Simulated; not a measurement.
# Al2Se4Hg, r2SCAN with spin-orbit coupling: a self-consistent calculation at fixed positions

Program: an electronic-structure code (development build), plane waves with its own PAW datasets. The cell is a known structure type with other elements put in, at an estimated volume. It was generated, and needn't be a real material.

## Input

Lengths are in Å, energies in eV and positions fractional. Keys for the starting density, mixing and convergence are left out.

```yaml
crystal:
  lattice:
    - [0.0, 5.572944, 0.0]
    - [5.572944, 0.0, 0.0]
    - [2.786472, 2.786472, -5.620282]
  atoms:
    - { symbol: Al, position: [0.75, 0.25, 0.5] }
    - { symbol: Se, position: [0.375, 0.375, 0.75] }
    - { symbol: Se, position: [0.625, 0.125, 0.25] }
    - { symbol: Se, position: [0.875, 0.875, 0.75] }
    - { symbol: Se, position: [0.125, 0.625, 0.25] }
    - { symbol: Hg, position: [0.0, 0.0, 0.0] }
    - { symbol: Al, position: [0.5, 0.5, 0.0] }
kpoints:
  mp_grid: { grid: [4, 4, 3], shift: [0.0, 0.0, 0.5] }
magnetization:
  noncollinear: true
  spin_orbit: true
scf:
  occupations: { method: fermi_dirac, width: 0.0674 }
hamiltonian:
  pseudopotentials: { kind: paw_fr }
  xc: r2scan
basis:
  ecutwfc: 500
```

## Result

- Free energy: -36787.4953 eV per cell, -5255.3565 eV per atom (its zero depends on the PAW datasets)
- Energy extrapolated to zero smearing: -36787.4953 eV per cell
- Valence electrons: 90
- k-points at the start of the run: 26
- Spin: spinor wavefunctions, with every site's spin moment under 0.01 μB

Electrons near each atom are the smooth valence density's integral over a sphere (radii in Å: Al 1.40, Se 1.40, Hg 1.40). The spheres may overlap, only waves up to 11 Å⁻¹ are summed, and the values aren't ionic charges.

| Atom | Electrons |
|---|---|
| Al 1 | 2.17 |
| Se 2 | 15.23 |
| Se 3 | 15.23 |
| Se 4 | 15.23 |
| Se 5 | 15.23 |
| Hg 6 | 18.98 |
| Al 7 | 2.17 |

Long-wave Fourier components of the smooth valence density, as its integral over the cell times exp(-iG·r), in electrons:

| h k l | d, Å | Re | Im |
|---|---|---|---|
| 0 0 1 | 5.620 | 17.1 | 0.00 |
| 0 1 0 | 4.993 | 15.0 | -1.46 |
| 0 1 1 | 4.993 | 15.0 | 1.45 |
| 1 0 0 | 4.993 | 15.0 | 1.45 |
| 1 0 1 | 4.993 | 15.0 | -1.45 |
| 1 1 1 | 3.941 | 14.8 | 0.00 |
| 1 -1 0 | 3.941 | 14.8 | 0.00 |
| 1 1 0 | 3.227 | 14.4 | 45.8 |
| 1 1 2 | 3.227 | 14.4 | -45.8 |
| 1 -1 1 | 3.227 | 14.4 | 45.8 |
| 1 -1 -1 | 3.227 | 14.4 | -45.8 |
| 0 1 2 | 3.109 | 12.4 | -0.33 |
| 0 1 -1 | 3.109 | 12.4 | 0.33 |
| 1 0 2 | 3.109 | 12.4 | 0.33 |

This state isn't known to be the ground state.
